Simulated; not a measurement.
# Pd2Co2O4, r2SCAN: a self-consistent calculation at fixed positions

Program: an electronic-structure code (development build), plane waves with its own PAW datasets. The cell matches entry 4515175 of the Crystallography Open Database, at 1.047 times its volume per atom.

## Input

Lengths are in Å, energies in eV and positions fractional. Keys for the starting density, mixing and convergence are left out.

```yaml
crystal:
  lattice:
    - [1.44452759, -0.83399762, 12.10458267]
    - [-1.44452759, 0.83399762, 6.05229133]
    - [1.44452759, 2.50199287, 0.0]
  atoms:
    - { symbol: Pd, position: [0.0, 0.0, 0.0] }
    - { symbol: Pd, position: [0.5, 0.0, 0.5] }
    - { symbol: Co, position: [0.0, 0.5, 0.5] }
    - { symbol: Co, position: [0.5, 0.5, 0.0] }
    - { symbol: O, position: [0.11215, 0.11215, 0.0] }
    - { symbol: O, position: [0.61215, 0.11215, 0.5] }
    - { symbol: O, position: [0.38785, 0.88785, 0.5] }
    - { symbol: O, position: [0.88785, 0.88785, 0.0] }
kpoints:
  mp_grid: { grid: [4, 7, 6], shift: [0.5, 0.5, 0.0] }
magnetization:
  spin_polarized: false
scf:
  occupations: { method: fermi_dirac }
hamiltonian:
  pseudopotentials: { kind: paw }
  xc: r2scan
basis:
  ecutwfc: 500
```

## Result

- Free energy: -26506.8713 eV per cell, -3313.3589 eV per atom (its zero depends on the PAW datasets)
- Energy extrapolated to zero smearing: -26506.8537 eV per cell
- Valence electrons: 94
- k-points at the start of the run: 56
- Spin: not polarised

Electrons near each atom are the smooth valence density's integral over a sphere (radii in Å: Pd 1.40, Co 1.39, O 0.95). The spheres may overlap, only waves up to 11 Å⁻¹ are summed, and the values aren't ionic charges.

| Atom | Electrons |
|---|---|
| Pd 1 | 17.28 |
| Pd 2 | 17.28 |
| Co 3 | 17.57 |
| Co 4 | 17.57 |
| O 5 | 5.72 |
| O 6 | 5.72 |
| O 7 | 5.72 |
| O 8 | 5.72 |

Long-wave Fourier components of the smooth valence density, as its integral over the cell times exp(-iG·r), in electrons:

| h k l | d, Å | Re | Im |
|---|---|---|---|
| 2 1 0 | 6.052 | -10.6 | 0.00 |
| 4 2 0 | 3.026 | 40.2 | 0.00 |
| 0 1 0 | 2.479 | 8.58 | 0.00 |
| 1 0 1 | 2.479 | 8.56 | 0.00 |
| 1 0 -1 | 2.479 | 8.56 | 0.00 |
| 2 0 0 | 2.412 | 43.2 | 0.00 |
| 1 1 1 | 2.412 | 43.2 | 0.00 |
| 1 1 -1 | 2.412 | 43.2 | 0.00 |
| 2 2 0 | 2.191 | 24.6 | 0.00 |
| 3 1 1 | 2.191 | 24.6 | 0.00 |
| 3 1 -1 | 2.191 | 24.6 | 0.00 |
| 4 1 0 | 2.060 | -15.6 | 0.00 |
| 3 2 1 | 2.060 | -15.6 | 0.00 |
| 3 2 -1 | 2.060 | -15.6 | 0.00 |

This state isn't known to be the ground state.
